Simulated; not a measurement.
# Ru2Zr2, r2SCAN: a self-consistent calculation at fixed positions

Program: an electronic-structure code (development build), plane waves with its own PAW datasets. The cell is a known structure type with other elements put in, then strained and with its atoms displaced. It was generated, and needn't be a real material.

## Input

Lengths are in Å, energies in eV and positions fractional. Keys for the starting density, mixing and convergence are left out.

```yaml
crystal:
  lattice:
    - [3.323223, 0.164653, -0.124553]
    - [1.411281, -5.247391, -0.086573]
    - [0.156301, -0.020055, -4.356289]
  atoms:
    - { symbol: Ru, position: [0.135965, 0.852677, 0.790318] }
    - { symbol: Ru, position: [0.917679, 0.136896, 0.242488] }
    - { symbol: Zr, position: [0.355065, 0.276007, 0.774117] }
    - { symbol: Zr, position: [0.689085, 0.710173, 0.197235] }
kpoints:
  mp_grid: { grid: [6, 4, 4], shift: [0.5, 0.0, 0.0] }
magnetization:
  spin_polarized: false
scf:
  occupations: { method: gaussian, width: 0.1285 }
  lower_state_search: "off"
hamiltonian:
  pseudopotentials: { kind: paw }
  xc: r2scan
basis:
  ecutwfc: 500
```

## Result

- Free energy: -20171.8739 eV per cell, -5042.9685 eV per atom (its zero depends on the PAW datasets)
- Energy extrapolated to zero smearing: -20171.8593 eV per cell
- Valence electrons: 56
- k-points at the start of the run: 48
- Spin: not polarised

Electrons near each atom are the smooth valence density's integral over a sphere (radii in Å: Ru 1.40, Zr 1.40). The spheres may overlap, only waves up to 11 Å⁻¹ are summed, and the values aren't ionic charges.

| Atom | Electrons |
|---|---|
| Ru 1 | 15.48 |
| Ru 2 | 15.36 |
| Zr 3 | 10.10 |
| Zr 4 | 10.21 |

Long-wave Fourier components of the smooth valence density, as the integral over the cell of the density times exp(-iG·r), in electrons:

| h k l | d, Å | Re | Im |
|---|---|---|---|
| 0 1 0 | 5.310 | 13.2 | 0.40 |
| 0 0 1 | 4.347 | 7.75 | -0.04 |
| 0 1 1 | 3.388 | -2.49 | 2.70 |
| 0 1 -1 | 3.340 | 5.06 | 3.14 |
| 1 0 0 | 3.246 | 9.46 | -1.78 |
| 1 1 0 | 3.073 | 10.2 | -1.78 |
| 1 0 1 | 2.691 | 19.9 | -3.85 |
| 0 2 0 | 2.655 | -12.9 | -1.02 |
| 1 1 1 | 2.600 | -8.91 | 0.28 |
| 1 -1 0 | 2.542 | 8.79 | -1.62 |
| 1 0 -1 | 2.520 | -16.9 | 2.55 |
| 1 1 -1 | 2.427 | 9.39 | -0.94 |
| 1 2 0 | 2.307 | 12.9 | -0.99 |
| 0 2 1 | 2.281 | -18.9 | -0.30 |

This state isn't known to be the ground state.
